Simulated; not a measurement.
# Fe5Dy, r2SCAN with spin-orbit coupling: a self-consistent calculation at fixed positions

Program: an electronic-structure code (development build), plane waves with its own PAW datasets. The cell is strained, with displaced atoms. It was generated, and needn't be a real material.

## Input

Lengths are in Å, energies in eV and positions fractional. Keys for the starting density, mixing and convergence are left out.

```yaml
crystal:
  lattice:
    - [2.519505, 4.372863, 0.067177]
    - [-2.414621, 4.312308, -0.012295]
    - [0.066496, 0.026513, 4.23919]
  atoms:
    - { symbol: Fe, position: [0.322203, 0.348694, 0.009712], spin: 4, spin_axis: [0.01568, 0.00625, 0.99986] }
    - { symbol: Fe, position: [0.635166, 0.702763, 0.970609], spin: 4, spin_axis: [0.01568, 0.00625, 0.99986] }
    - { symbol: Fe, position: [0.493265, 0.515346, 0.500544], spin: 4, spin_axis: [0.01568, 0.00625, 0.99986] }
    - { symbol: Fe, position: [0.496861, 0.008405, 0.478163], spin: 4, spin_axis: [0.01568, 0.00625, 0.99986] }
    - { symbol: Fe, position: [0.015395, 0.492069, 0.499422], spin: 4, spin_axis: [0.01568, 0.00625, 0.99986] }
    - { symbol: Dy, position: [0.009862, 0.985832, 0.987764], spin: 5, spin_axis: [0.01568, 0.00625, 0.99986] }
kpoints:
  mp_grid: { grid: [4, 4, 4], shift: [0.5, 0.5, 0.5] }
magnetization:
  noncollinear: true
  spin_orbit: true
scf:
  occupations: { method: fermi_dirac }
hamiltonian:
  pseudopotentials: { kind: paw_fr }
  xc: r2scan
basis:
  ecutwfc: 500
```

## Result

- Free energy: -33020.3464 eV per cell, -5503.3911 eV per atom (its zero depends on the PAW datasets)
- Energy extrapolated to zero smearing: -33020.2496 eV per cell
- Valence electrons: 100
- k-points at the start of the run: 64
- Spin: spinor wavefunctions
- Total spin moment of the cell: about (0.3, 0.1, 17.1) μB

Electrons near each atom are the smooth valence density's integral over a sphere (radii in Å: Fe 1.40, Dy 1.40). The spheres may overlap, only waves up to 11 Å⁻¹ are summed, and the values aren't ionic charges. The spin moments are the program's own, under a smooth weight round each atom that overlaps its neighbours', so an atom can show some of a neighbour's spin and they needn't add up to the total.

| Atom | Electrons | Spin moment (x, y, z), μB |
|---|---|---|
| Fe 1 | 15.77 | 0.04, 0.02, 2.56 |
| Fe 2 | 15.74 | 0.04, 0.02, 2.57 |
| Fe 3 | 15.77 | 0.04, 0.02, 2.62 |
| Fe 4 | 15.86 | 0.04, 0.02, 2.55 |
| Fe 5 | 15.77 | 0.04, 0.02, 2.65 |
| Dy 6 | 17.83 | 0.07, 0.03, 4.48 |

Long-wave Fourier components of the smooth valence density, as its integral over the cell times exp(-iG·r), in electrons:

| h k l | d, Å | Re | Im |
|---|---|---|---|
| 1 1 0 | 4.341 | -11.5 | 1.14 |
| 1 0 0 | 4.333 | -12.9 | -5.11 |
| 0 1 0 | 4.244 | -9.69 | 3.20 |
| 0 0 1 | 4.237 | 1.84 | 0.99 |
| 1 0 1 | 3.082 | 9.41 | 0.60 |
| 1 1 1 | 3.051 | 15.1 | 2.38 |
| 0 1 -1 | 3.031 | 16.9 | 3.47 |
| 1 1 -1 | 3.014 | 10.1 | -1.33 |
| 1 0 -1 | 2.980 | 13.6 | -2.12 |
| 0 1 1 | 2.967 | 11.2 | 1.82 |
| 2 1 0 | 2.523 | 21.1 | 3.25 |
| 1 2 0 | 2.470 | 20.4 | -0.15 |
| 1 -1 0 | 2.466 | 19.6 | 6.34 |
| 2 1 1 | 2.193 | 36.1 | 0.83 |

This state isn't known to be the ground state. An open f shell has many self-consistent states, and a run often ends in a higher one.
